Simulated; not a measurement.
# I4Ru4O2, r2SCAN: a self-consistent calculation at fixed positions

Program: an electronic-structure code (development build), plane waves with its own PAW datasets. The cell is a known structure type with other elements put in, then strained and with its atoms displaced. It was generated, and needn't be a real material.

## Input

Lengths are in Å, energies in eV and positions fractional. Keys for the starting density, mixing and convergence are left out.

```yaml
crystal:
  lattice:
    - [-0.068066, 0.134937, 5.741786]
    - [6.526923, -0.001598, -0.077922]
    - [3.296099, 5.684883, -2.77486]
  atoms:
    - { symbol: I, position: [0.861417, 0.277127, 0.740505] }
    - { symbol: I, position: [0.184523, 0.673731, 0.322497] }
    - { symbol: I, position: [0.656742, 0.987924, 0.296542] }
    - { symbol: I, position: [0.363153, 0.986582, 0.6896] }
    - { symbol: Ru, position: [0.589922, 0.563866, 0.167973] }
    - { symbol: Ru, position: [0.394201, 0.388566, 0.826556] }
    - { symbol: Ru, position: [0.917744, 0.780498, 0.791677] }
    - { symbol: Ru, position: [0.103335, 0.206057, 0.189466] }
    - { symbol: O, position: [0.220452, 0.488251, 0.004439] }
    - { symbol: O, position: [0.741939, 0.546849, 0.984179] }
kpoints:
  mp_grid: { grid: [4, 3, 3], shift: [0.0, 0.5, 0.5] }
magnetization:
  spin_polarized: false
scf:
  occupations: { method: fermi_dirac }
  lower_state_search: "off"
hamiltonian:
  pseudopotentials: { kind: paw }
  xc: r2scan
basis:
  ecutwfc: 500
```

## Result

- Free energy: -54801.0492 eV per cell, -5480.1049 eV per atom (its zero depends on the PAW datasets)
- Energy extrapolated to zero smearing: -54800.8339 eV per cell
- Valence electrons: 144
- k-points at the start of the run: 19
- Spin: not polarised

Electrons near each atom are the smooth valence density's integral over a sphere (radii in Å: I 1.40, Ru 1.40, O 0.95). The spheres may overlap, only waves up to 11 Å⁻¹ are summed, and the values aren't ionic charges.

| Atom | Electrons |
|---|---|
| I 1 | 15.06 |
| I 2 | 15.06 |
| I 3 | 15.05 |
| I 4 | 15.06 |
| Ru 5 | 15.03 |
| Ru 6 | 14.73 |
| Ru 7 | 14.87 |
| Ru 8 | 14.88 |
| O 9 | 5.65 |
| O 10 | 5.66 |

Long-wave Fourier components of the smooth valence density, as its integral over the cell times exp(-iG·r), in electrons:

| h k l | d, Å | Re | Im |
|---|---|---|---|
| 0 0 1 | 5.748 | 16.0 | 2.20 |
| 0 1 1 | 5.676 | -13.4 | -3.76 |
| 0 1 0 | 5.674 | -7.85 | -1.10 |
| 1 0 0 | 5.231 | -1.03 | -3.58 |
| 1 0 -1 | 5.039 | 2.07 | -0.55 |
| 1 -1 -1 | 4.360 | 1.51 | 1.63 |
| 1 1 0 | 4.258 | -0.56 | 1.96 |
| 1 -1 0 | 3.535 | 3.63 | 4.89 |
| 1 1 1 | 3.481 | -1.93 | -4.89 |
| 1 -1 -2 | 3.416 | 6.27 | 2.84 |
| 1 1 -1 | 3.366 | 2.41 | -1.36 |
| 0 1 2 | 3.305 | -27.2 | -0.59 |
| 0 1 -1 | 3.304 | -29.9 | -7.94 |
| 0 2 1 | 3.263 | -32.3 | -9.64 |

This state isn't known to be the ground state.
